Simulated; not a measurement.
# C4Pt2Rb4, a composed functional: a self-consistent calculation at fixed positions

Program: an electronic-structure code (development build), plane waves with its own PAW datasets. The cell is strained, with displaced atoms. It was generated, and needn't be a real material.

## Input

Lengths are in Å, energies in eV and positions fractional. Keys for the starting density, mixing and convergence are left out.

```yaml
crystal:
  lattice:
    - [5.368227, -0.001018, 0.002261]
    - [-2.682795, 4.651333, 5.220014]
    - [2.687195, -4.654534, 5.225124]
  atoms:
    - { symbol: C, position: [0.993412, 0.188484, 0.187617] }
    - { symbol: C, position: [0.004889, 0.688236, 0.690623] }
    - { symbol: C, position: [0.996234, 0.302943, 0.311565] }
    - { symbol: C, position: [0.00565, 0.814939, 0.812403] }
    - { symbol: Pt, position: [0.989943, 0.000347, 0.007302] }
    - { symbol: Pt, position: [0.001823, 0.503416, 0.497209] }
    - { symbol: Rb, position: [0.329283, 0.966061, 0.300797] }
    - { symbol: Rb, position: [0.338229, 0.470391, 0.803017] }
    - { symbol: Rb, position: [0.660155, 0.525247, 0.187867] }
    - { symbol: Rb, position: [0.667034, 0.026979, 0.698029] }
kpoints:
  mp_grid: { grid: [4, 3, 3], shift: [0.5, 0.5, 0.5] }
magnetization:
  spin_polarized: false
scf:
  occupations: { method: fermi_dirac }
  lower_state_search: "off"
hamiltonian:
  pseudopotentials: { kind: paw }
  xc:
    exchange: { pbe: { weight: 1.0, kappa: 0.592, mu: 0.1258 } }
    correlation: lyp
basis:
  ecutwfc: 420
```

## Result

- Free energy: -38530.6870 eV per cell, -3853.0687 eV per atom (its zero depends on the PAW datasets)
- Energy extrapolated to zero smearing: -38530.6860 eV per cell
- Valence electrons: 88
- k-points at the start of the run: 18
- Spin: not polarised

Electrons near each atom are the smooth valence density's integral over a sphere (radii in Å: C 1.06, Pt 1.40, Rb 1.40). The spheres may overlap, only waves up to 11 Å⁻¹ are summed, and the values aren't ionic charges.

| Atom | Electrons |
|---|---|
| C 1 | 4.43 |
| C 2 | 4.24 |
| C 3 | 4.34 |
| C 4 | 4.24 |
| Pt 5 | 17.32 |
| Pt 6 | 17.22 |
| Rb 7 | 7.46 |
| Rb 8 | 7.46 |
| Rb 9 | 7.46 |
| Rb 10 | 7.46 |

Long-wave Fourier components of the smooth valence density, as its integral over the cell times exp(-iG·r), in electrons:

| h k l | d, Å | Re | Im |
|---|---|---|---|
| 0 0 1 | 6.950 | 0.60 | -0.90 |
| 0 1 0 | 6.946 | 0.20 | 0.34 |
| 0 1 1 | 5.223 | 16.4 | -0.99 |
| 1 0 1 | 4.776 | -0.39 | 0.32 |
| 1 -1 0 | 4.773 | 0.08 | 0.94 |
| 0 1 -1 | 4.652 | 29.7 | 0.21 |
| 1 -1 1 | 4.651 | 30.0 | 0.46 |
| 1 0 0 | 4.649 | 29.5 | 0.65 |
| 0 0 2 | 3.475 | 1.42 | -1.12 |
| 1 0 2 | 3.475 | 35.4 | 0.76 |
| 1 1 1 | 3.473 | 1.62 | -0.68 |
| 0 2 0 | 3.473 | 35.2 | -0.07 |
| 1 -1 -1 | 3.472 | 35.0 | 0.84 |
| 1 -2 0 | 3.471 | 1.14 | 1.77 |

This state isn't known to be the ground state.
